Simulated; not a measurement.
# Co4ZrZn, a composed functional: a self-consistent calculation at fixed positions

Program: an electronic-structure code (development build), plane waves with its own PAW datasets. The cell is a known structure type with other elements put in, then strained and with its atoms displaced. It was generated, and needn't be a real material.

## Input

Lengths are in Å, energies in eV and positions fractional. Keys for the starting density, mixing and convergence are left out.

```yaml
crystal:
  lattice:
    - [-0.073853, 3.384411, 3.104509]
    - [3.418446, -0.106335, 3.13699]
    - [3.459494, 3.457941, -0.147383]
  atoms:
    - { symbol: Co, position: [0.63014, 0.653107, 0.612877] }
    - { symbol: Co, position: [0.148586, 0.624406, 0.603984] }
    - { symbol: Co, position: [0.603226, 0.60727, 0.172509] }
    - { symbol: Co, position: [0.627319, 0.156987, 0.598616] }
    - { symbol: Zr, position: [0.951725, 0.994083, 0.010665] }
    - { symbol: Zn, position: [0.194641, 0.251798, 0.256453] }
kpoints:
  mp_grid: { grid: [5, 5, 5], shift: [0.0, 0.5, 0.0] }
magnetization:
  spin_polarized: false
scf:
  occupations: { method: fermi_dirac }
  lower_state_search: "off"
hamiltonian:
  pseudopotentials: { kind: paw }
  xc: { exchange: { b88: 0.76, slater: 0.24 }, correlation: pbe }
basis:
  ecutwfc: 420
```

## Result

- Free energy: -27898.8812 eV per cell, -4649.8135 eV per atom (its zero depends on the PAW datasets)
- Energy extrapolated to zero smearing: -27898.7342 eV per cell
- Valence electrons: 92
- k-points at the start of the run: 63
- Spin: not polarised

Electrons near each atom are the smooth valence density's integral over a sphere (radii in Å: Co 1.39, Zr 1.40, Zn 1.40). The spheres may overlap, only waves up to 11 Å⁻¹ are summed, and the values aren't ionic charges.

| Atom | Electrons |
|---|---|
| Co 1 | 17.15 |
| Co 2 | 17.19 |
| Co 3 | 17.35 |
| Co 4 | 17.23 |
| Zr 5 | 10.12 |
| Zn 6 | 11.45 |

Long-wave Fourier components of the smooth valence density, as its integral over the cell times exp(-iG·r), in electrons:

| h k l | d, Å | Re | Im |
|---|---|---|---|
| 0 0 1 | 4.001 | -19.6 | 3.42 |
| 0 1 0 | 3.931 | -13.8 | 9.30 |
| 1 0 0 | 3.879 | -11.7 | 10.9 |
| 1 1 1 | 3.766 | -15.2 | -8.91 |
| 0 1 1 | 3.474 | 1.31 | 0.23 |
| 1 0 1 | 3.470 | 3.09 | -1.14 |
| 1 1 0 | 3.190 | 2.87 | -0.52 |
| 1 -1 0 | 2.469 | 11.6 | 5.36 |
| 1 1 2 | 2.442 | 12.0 | 9.88 |
| 0 1 -1 | 2.414 | 12.8 | -3.96 |
| 1 0 -1 | 2.392 | 11.9 | -0.44 |
| 1 2 1 | 2.310 | 11.5 | 9.74 |
| 2 1 1 | 2.287 | 9.17 | 10.1 |
| 1 0 2 | 2.110 | 15.6 | 19.1 |

This state isn't known to be the ground state.
